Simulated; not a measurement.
# BaBO3, LDA: a self-consistent calculation at fixed positions

Program: an electronic-structure code (development build), plane waves with its own PAW datasets. The cell is a known structure type with other elements put in, at an estimated volume. It was generated, and needn't be a real material.

## Input

Lengths are in Å, energies in eV and positions fractional. Keys for the starting density, mixing and convergence are left out.

```yaml
crystal:
  lattice:
    - [4.028416, 0.0, 0.0]
    - [0.0, 4.028416, 0.0]
    - [0.0, 0.0, 4.028416]
  atoms:
    - { symbol: Ba, position: [0.0, 0.0, 0.0] }
    - { symbol: B, position: [0.5, 0.5, 0.5] }
    - { symbol: O, position: [0.5, 0.5, 0.0] }
    - { symbol: O, position: [0.0, 0.5, 0.5] }
    - { symbol: O, position: [0.5, 0.0, 0.5] }
kpoints:
  mp_grid: { grid: [5, 5, 5], shift: [0.5, 0.5, 0.5] }
magnetization:
  spin_polarized: false
scf:
  occupations: { method: gaussian, width: 0.1884 }
  lower_state_search: "off"
hamiltonian:
  pseudopotentials: { kind: paw }
  xc: lda
basis:
  ecutwfc: 420
```

## Result

- Free energy: -7592.7175 eV per cell, -1518.5435 eV per atom (its zero depends on the PAW datasets)
- Energy extrapolated to zero smearing: -7592.6691 eV per cell
- Valence electrons: 31
- k-points at the start of the run: 10
- Spin: not polarised

Electrons near each atom are the smooth valence density's integral over a sphere (radii in Å: Ba 1.40, B 1.15, O 0.95). The spheres may overlap, only waves up to 11 Å⁻¹ are summed, and the values aren't ionic charges.

| Atom | Electrons |
|---|---|
| Ba 1 | 7.39 |
| B 2 | 2.03 |
| O 3 | 5.44 |
| O 4 | 5.44 |
| O 5 | 5.44 |

Long-wave Fourier components of the smooth valence density, as its integral over the cell times exp(-iG·r), in electrons:

| h k l | d, Å | Re | Im |
|---|---|---|---|
| 0 0 1 | 4.028 | -1.35 | 0.00 |
| 0 1 0 | 4.028 | -1.35 | 0.00 |
| 1 0 0 | 4.028 | -1.35 | 0.00 |
| 0 1 1 | 2.849 | -0.28 | 0.00 |
| 0 1 -1 | 2.849 | -0.28 | 0.00 |
| 1 0 1 | 2.849 | -0.28 | 0.00 |
| 1 0 -1 | 2.849 | -0.28 | 0.00 |
| 1 1 0 | 2.849 | -0.28 | 0.00 |
| 1 -1 0 | 2.849 | -0.28 | 0.00 |
| 1 1 1 | 2.326 | 11.9 | 0.00 |
| 1 1 -1 | 2.326 | 11.9 | 0.00 |
| 1 -1 1 | 2.326 | 11.9 | 0.00 |
| 1 -1 -1 | 2.326 | 11.9 | 0.00 |
| 0 0 2 | 2.014 | 10.1 | 0.00 |

This state isn't known to be the ground state.
